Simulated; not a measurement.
# TmGe2Rh2, r2SCAN: a self-consistent calculation at fixed positions

Program: an electronic-structure code (development build), plane waves with its own PAW datasets. The cell is a known structure type with other elements put in, at an estimated volume. It was generated, and needn't be a real material.

## Input

Lengths are in Å, energies in eV and positions fractional. Keys for the starting density, mixing and convergence are left out.

```yaml
crystal:
  lattice:
    - [0.0, 4.23022568, 0.0]
    - [4.23022568, 0.0, 0.0]
    - [2.11511335, 2.11511335, -4.96998607]
  atoms:
    - { symbol: Tm, position: [0.0, 0.0, 0.0] }
    - { symbol: Ge, position: [0.375, 0.375, 0.25] }
    - { symbol: Ge, position: [0.625, 0.625, 0.75] }
    - { symbol: Rh, position: [0.75, 0.25, 0.5] }
    - { symbol: Rh, position: [0.25, 0.75, 0.5] }
kpoints:
  mp_grid: { grid: [5, 5, 4], shift: [0.5, 0.5, 0.5] }
magnetization:
  spin_polarized: false
scf:
  occupations: { method: cold, width: 0.1654 }
hamiltonian:
  pseudopotentials: { kind: paw }
  xc: r2scan
basis:
  ecutwfc: 500
```

## Result

- Free energy: -34362.6256 eV per cell, -6872.5251 eV per atom (its zero depends on the PAW datasets)
- Energy extrapolated to zero smearing: -34362.6237 eV per cell
- Valence electrons: 85
- k-points at the start of the run: 50 (the crystal's symmetry wasn't imposed)
- Spin: not polarised

Electrons near each atom are the smooth valence density's integral over a sphere (radii in Å: Tm 1.40, Ge 1.40, Rh 1.40). The spheres may overlap, only waves up to 11 Å⁻¹ are summed, and the values aren't ionic charges.

| Atom | Electrons |
|---|---|
| Tm 1 | 20.82 |
| Ge 2 | 13.42 |
| Ge 3 | 13.42 |
| Rh 4 | 16.53 |
| Rh 5 | 16.53 |

Long-wave Fourier components of the smooth valence density, as its integral over the cell times exp(-iG·r), in electrons:

| h k l | d, Å | Re | Im |
|---|---|---|---|
| 0 0 1 | 4.970 | -9.00 | 0.00 |
| 0 1 1 | 3.892 | 2.35 | 0.00 |
| 1 0 1 | 3.892 | 2.35 | 0.00 |
| 0 1 0 | 3.892 | 2.35 | 0.00 |
| 1 0 0 | 3.892 | 2.35 | 0.00 |
| 1 -1 0 | 2.991 | 13.6 | 0.00 |
| 1 1 1 | 2.991 | 13.6 | 0.00 |
| 0 1 2 | 2.608 | 27.0 | 0.00 |
| 1 0 2 | 2.608 | 27.0 | 0.00 |
| 0 1 -1 | 2.608 | 27.0 | 0.00 |
| 1 0 -1 | 2.608 | 27.0 | 0.00 |
| 1 1 2 | 2.563 | 32.7 | 0.00 |
| 1 -1 1 | 2.563 | 32.7 | 0.00 |
| 1 -1 -1 | 2.563 | 32.7 | 0.00 |

This state isn't known to be the ground state.
